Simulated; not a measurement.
# COH4, PBE: a self-consistent calculation at fixed positions

Program: an electronic-structure code (development build), plane waves with its own PAW datasets. The system is an isolated atom, molecule or cluster in a periodic box.

## Input

Lengths are in Å, energies in eV and positions fractional. Keys for the starting density, mixing and convergence are left out.

```yaml
crystal:
  lattice:
    - [13.588097, 0.0, 0.0]
    - [0.0, 12.85257, 0.0]
    - [0.0, 0.0, 13.083057]
  atoms:
    - { symbol: C, position: [0.53429714, 0.483506058, 0.500270986] }
    - { symbol: O, position: [0.455153898, 0.514366484, 0.432994461] }
    - { symbol: H, position: [0.561451243, 0.560192881, 0.52420296] }
    - { symbol: H, position: [0.511049219, 0.439807119, 0.567941041] }
    - { symbol: H, position: [0.583999746, 0.456746487, 0.452628206] }
    - { symbol: H, position: [0.416000254, 0.456665018, 0.432058959] }
kpoints:
  mp_grid: { grid: [1, 1, 1], shift: [0.0, 0.0, 0.0] }
magnetization:
  spin_polarized: false
scf:
  occupations: { method: cold, width: 0.0347 }
  lower_state_search: "off"
hamiltonian:
  pseudopotentials: { kind: paw }
  xc: pbe
basis:
  ecutwfc: 420
```

## Result

- Free energy: -881.3081 eV per cell, -146.8847 eV per atom (its zero depends on the PAW datasets)
- Energy extrapolated to zero smearing: -881.3081 eV per cell
- Valence electrons: 14
- k-points at the start of the run: 1
- Spin: not polarised

Electrons near each atom are the smooth valence density's integral over a sphere (radii in Å: C 1.06, O 0.95, H 0.66). The spheres may overlap, only waves up to 11 Å⁻¹ are summed, and the values aren't ionic charges.

| Atom | Electrons |
|---|---|
| C 1 | 4.82 |
| O 2 | 5.99 |
| H 3 | 0.88 |
| H 4 | 0.87 |
| H 5 | 1.04 |
| H 6 | 1.22 |

Long-wave Fourier components of the smooth valence density, as its integral over the cell times exp(-iG·r), in electrons:

| h k l | d, Å | Re | Im |
|---|---|---|---|
| 1 0 0 | 13.588 | -13.1 | -0.40 |
| 0 0 1 | 13.083 | -12.9 | -2.61 |
| 0 1 0 | 12.853 | -13.4 | -0.25 |
| 1 0 1 | 9.425 | 11.2 | 2.65 |
| 1 0 -1 | 9.425 | 12.9 | -2.16 |
| 1 1 0 | 9.337 | 12.7 | 0.66 |
| 1 -1 0 | 9.337 | 12.3 | 0.20 |
| 0 1 1 | 9.168 | 12.6 | 2.81 |
| 0 1 -1 | 9.168 | 12.2 | -2.31 |
| 1 1 1 | 7.600 | -11.2 | -2.94 |
| 1 1 -1 | 7.600 | -12.4 | 1.93 |
| 1 -1 1 | 7.600 | -10.4 | -2.34 |
| 1 -1 -1 | 7.600 | -12.4 | 2.24 |
| 2 0 0 | 6.794 | 10.5 | 0.78 |

This state isn't known to be the ground state.
